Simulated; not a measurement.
# FK2, PBE: a self-consistent calculation at fixed positions

Program: an electronic-structure code (development build), plane waves with its own PAW datasets. The cell is a known structure type with other elements put in, then strained and with its atoms displaced. It was generated, and needn't be a real material.

## Input

Lengths are in Å, energies in eV and positions fractional. Keys for the starting density, mixing and convergence are left out.

```yaml
crystal:
  lattice:
    - [-0.02646, 3.812549, 3.806539]
    - [3.773545, -0.00352, 3.783599]
    - [3.790635, 3.806699, -0.02061]
  atoms:
    - { symbol: F, position: [0.989206, 0.015238, 0.9961] }
    - { symbol: K, position: [0.26408, 0.249143, 0.241783] }
    - { symbol: K, position: [0.761497, 0.758886, 0.735466] }
kpoints:
  mp_grid: { grid: [4, 4, 4], shift: [0.5, 0.0, 0.0] }
magnetization:
  spin_polarized: false
scf:
  occupations: { method: fermi_dirac }
  lower_state_search: "off"
hamiltonian:
  pseudopotentials: { kind: paw }
  xc: pbe
basis:
  ecutwfc: 420
```

## Result

- Free energy: -3885.3938 eV per cell, -1295.1313 eV per atom (its zero depends on the PAW datasets)
- Energy extrapolated to zero smearing: -3885.3719 eV per cell
- Valence electrons: 25
- k-points at the start of the run: 32
- Spin: not polarised

Electrons near each atom are the smooth valence density's integral over a sphere (radii in Å: F 0.96, K 1.40). The spheres may overlap, only waves up to 11 Å⁻¹ are summed, and the values aren't ionic charges.

| Atom | Electrons |
|---|---|
| F 1 | 6.60 |
| K 2 | 7.80 |
| K 3 | 7.80 |

Long-wave Fourier components of the smooth valence density, as its integral over the cell times exp(-iG·r), in electrons:

| h k l | d, Å | Re | Im |
|---|---|---|---|
| 1 0 0 | 4.414 | 6.33 | 0.45 |
| 0 0 1 | 4.405 | 6.19 | 0.14 |
| 0 1 0 | 4.378 | 6.80 | -0.63 |
| 1 1 1 | 4.373 | 6.40 | -0.02 |
| 1 0 1 | 3.811 | -5.75 | 0.68 |
| 1 1 0 | 3.805 | -5.65 | 1.09 |
| 0 1 1 | 3.795 | -5.71 | -1.00 |
| 1 0 -1 | 2.703 | 14.2 | -1.15 |
| 2 1 1 | 2.694 | 14.2 | -0.70 |
| 1 -1 0 | 2.693 | 14.2 | 0.35 |
| 0 1 -1 | 2.692 | 14.2 | -1.50 |
| 1 1 2 | 2.686 | 14.2 | 0.45 |
| 1 2 1 | 2.672 | 14.1 | -1.04 |
| 2 1 0 | 2.303 | 4.42 | 0.20 |

This state isn't known to be the ground state.
